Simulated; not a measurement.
# KCd4GaP2, PBE: a self-consistent calculation at fixed positions

Program: an electronic-structure code (development build), plane waves with its own PAW datasets. The cell is a crystal's, with a point defect. It was generated, and needn't be a real material.

## Input

Lengths are in Å, energies in eV and positions fractional. Keys for the starting density, mixing and convergence are left out.

```yaml
crystal:
  lattice:
    - [4.244147, 0.022131, 0.052437]
    - [-2.102907, 3.758363, 0.017382]
    - [-1.973629, 1.3818, 11.719239]
  atoms:
    - { symbol: K, position: [0.575461, 0.554499, 0.496594] }
    - { symbol: Cd, position: [0.198636, 0.986146, 0.269632] }
    - { symbol: Cd, position: [0.87635, 0.084113, 0.737874] }
    - { symbol: Cd, position: [0.257651, 0.706316, 0.89842] }
    - { symbol: Cd, position: [0.776315, 0.351476, 0.094533] }
    - { symbol: Ga, position: [0.134596, 0.750988, 0.672945] }
    - { symbol: P, position: [0.789161, 0.239104, 0.336837] }
    - { symbol: P, position: [0.019303, 0.024645, 0.012468] }
kpoints:
  mp_grid: { grid: [5, 5, 2], shift: [0.0, 0.0, 0.0] }
magnetization:
  spin_polarized: false
scf:
  occupations: { method: fermi_dirac }
  lower_state_search: "off"
hamiltonian:
  pseudopotentials: { kind: paw }
  xc: pbe
basis:
  ecutwfc: 420
```

## Result

- Free energy: -39849.0563 eV per cell, -4981.1320 eV per atom (its zero depends on the PAW datasets)
- Energy extrapolated to zero smearing: -39849.0044 eV per cell
- Valence electrons: 112
- k-points at the start of the run: 26
- Spin: not polarised

Electrons near each atom are the smooth valence density's integral over a sphere (radii in Å: K 1.40, Cd 1.40, Ga 1.40, P 1.39). The spheres may overlap, only waves up to 11 Å⁻¹ are summed, and the values aren't ionic charges.

| Atom | Electrons |
|---|---|
| K 1 | 7.91 |
| Cd 2 | 18.86 |
| Cd 3 | 18.87 |
| Cd 4 | 18.77 |
| Cd 5 | 18.76 |
| Ga 6 | 12.13 |
| P 7 | 4.55 |
| P 8 | 4.47 |

Long-wave Fourier components of the smooth valence density, as its integral over the cell times exp(-iG·r), in electrons:

| h k l | d, Å | Re | Im |
|---|---|---|---|
| 0 0 1 | 11.726 | 15.6 | 7.39 |
| 0 0 2 | 5.863 | -20.2 | -4.18 |
| 0 0 3 | 3.909 | 10.3 | -3.66 |
| 0 1 0 | 3.738 | 12.4 | 5.10 |
| 1 0 0 | 3.705 | 22.0 | -6.49 |
| 0 1 1 | 3.702 | -23.3 | -3.19 |
| 1 -1 -1 | 3.658 | 7.25 | 7.77 |
| 1 -1 0 | 3.611 | -21.6 | -8.72 |
| 1 0 -1 | 3.609 | 2.92 | -8.99 |
| 1 0 1 | 3.461 | 5.38 | 9.70 |
| 0 1 -1 | 3.435 | 11.3 | -4.07 |
| 1 -1 -2 | 3.384 | 7.85 | -1.53 |
| 0 1 2 | 3.354 | -49.2 | 8.07 |
| 1 -1 1 | 3.276 | -48.3 | -3.03 |

This state isn't known to be the ground state.
